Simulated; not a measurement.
# In2Sb4S12Br2Cs2Cd6, a composed functional: a self-consistent calculation at fixed positions

Program: an electronic-structure code (development build), plane waves with its own PAW datasets. The cell is a stack of two films. It was generated, and needn't be a real material.

## Input

Lengths are in Å, energies in eV and positions fractional. Keys for the starting density, mixing and convergence are left out.

```yaml
crystal:
  lattice:
    - [4.237816, -0.021559, -0.094867]
    - [-2.166503, 9.382377, 0.05209]
    - [-0.443851, 0.009868, 19.890751]
  atoms:
    - { symbol: In, position: [0.379375, 0.146769, 0.040507] }
    - { symbol: In, position: [0.730157, 0.854848, 0.085917] }
    - { symbol: Sb, position: [0.258991, 0.956143, 0.445484] }
    - { symbol: Sb, position: [0.074596, 0.562053, 0.203655] }
    - { symbol: Sb, position: [0.539851, 0.410177, 0.368514] }
    - { symbol: Sb, position: [0.874402, 0.130851, 0.267897] }
    - { symbol: S, position: [0.237574, 0.989033, 0.147726] }
    - { symbol: S, position: [0.096892, 0.510115, 0.515832] }
    - { symbol: S, position: [0.905891, 0.208835, 0.406718] }
    - { symbol: S, position: [0.457086, 0.323041, 0.248028] }
    - { symbol: S, position: [0.709689, 0.802134, 0.441802] }
    - { symbol: S, position: [0.694535, 0.713029, 0.221121] }
    - { symbol: S, position: [0.26785, 0.957409, 0.310653] }
    - { symbol: S, position: [0.095883, 0.584682, 0.333631] }
    - { symbol: Br, position: [0.982745, 0.299634, 0.070441] }
    - { symbol: Br, position: [0.161404, 0.681786, 0.043776] }
    - { symbol: Cs, position: [0.672258, 0.062223, 0.74701] }
    - { symbol: Cs, position: [0.438263, 0.554212, 0.792298] }
    - { symbol: S, position: [0.816103, 0.345808, 0.907625] }
    - { symbol: S, position: [0.27161, 0.31513, 0.644872] }
    - { symbol: Cd, position: [0.227463, 0.181152, 0.913425] }
    - { symbol: Cd, position: [0.852078, 0.484203, 0.625812] }
    - { symbol: Cd, position: [0.171428, 0.024086, 0.599128] }
    - { symbol: Cd, position: [0.977204, 0.632266, 0.940166] }
    - { symbol: Cd, position: [0.509974, 0.77913, 0.598765] }
    - { symbol: Cd, position: [0.593956, 0.877658, 0.934028] }
    - { symbol: S, position: [0.043874, 0.749102, 0.673038] }
    - { symbol: S, position: [0.057674, 0.881951, 0.879999] }
kpoints:
  mp_grid: { grid: [5, 2, 1], shift: [0.5, 0.5, 0.0] }
magnetization:
  spin_polarized: false
scf:
  occupations: { method: fermi_dirac }
  lower_state_search: "off"
hamiltonian:
  pseudopotentials: { kind: paw }
  xc: { exchange: r2scan, correlation: pbesol }
basis:
  ecutwfc: 500
```

## Result

- Free energy: -114836.3363 eV per cell, -4101.2977 eV per atom (its zero depends on the PAW datasets)
- Energy extrapolated to zero smearing: -114836.1941 eV per cell
- Valence electrons: 310
- k-points at the start of the run: 5
- Spin: not polarised

Electrons near each atom are the smooth valence density's integral over a sphere (radii in Å: In 1.40, Sb 1.40, S 1.32, Br 1.40, Cs 1.40, Cd 1.40). The spheres may overlap, only waves up to 11 Å⁻¹ are summed, and the values aren't ionic charges.

| Atom | Electrons |
|---|---|
| In 1 | 11.46 |
| In 2 | 11.34 |
| Sb 3 | 12.85 |
| Sb 4 | 12.88 |
| Sb 5 | 12.76 |
| Sb 6 | 12.71 |
| S 7 | 5.29 |
| S 8 | 5.10 |
| S 9 | 5.14 |
| S 10 | 5.31 |
| S 11 | 5.23 |
| S 12 | 5.27 |
| S 13 | 5.18 |
| S 14 | 5.23 |
| Br 15 | 6.19 |
| Br 16 | 6.46 |
| Cs 17 | 6.69 |
| Cs 18 | 6.69 |
| S 19 | 5.26 |
| S 20 | 5.21 |
| Cd 21 | 18.72 |
| Cd 22 | 18.67 |
| Cd 23 | 18.58 |
| Cd 24 | 18.92 |
| Cd 25 | 18.58 |
| Cd 26 | 18.87 |
| S 27 | 5.34 |
| S 28 | 5.49 |

Long-wave Fourier components of the smooth valence density, as its integral over the cell times exp(-iG·r), in electrons:

| h k l | d, Å | Re | Im |
|---|---|---|---|
| 0 0 1 | 19.876 | 10.3 | 5.77 |
| 0 0 2 | 9.938 | 34.2 | -4.65 |
| 0 1 0 | 9.371 | 19.0 | 19.5 |
| 0 1 1 | 8.479 | -5.98 | 3.64 |
| 0 1 -1 | 8.474 | 22.3 | -2.69 |
| 0 1 2 | 6.820 | 43.8 | 21.1 |
| 0 1 -2 | 6.816 | 5.43 | 15.6 |
| 0 0 3 | 6.625 | 43.9 | 72.0 |
| 0 1 3 | 5.412 | -19.0 | -12.9 |
| 0 1 -3 | 5.408 | 5.53 | -5.09 |
| 0 0 4 | 4.969 | -47.7 | 25.1 |
| 0 2 0 | 4.686 | 15.0 | -7.10 |
| 0 2 1 | 4.561 | -41.4 | -25.9 |
| 0 2 -1 | 4.560 | -33.8 | -23.5 |

This state isn't known to be the ground state.
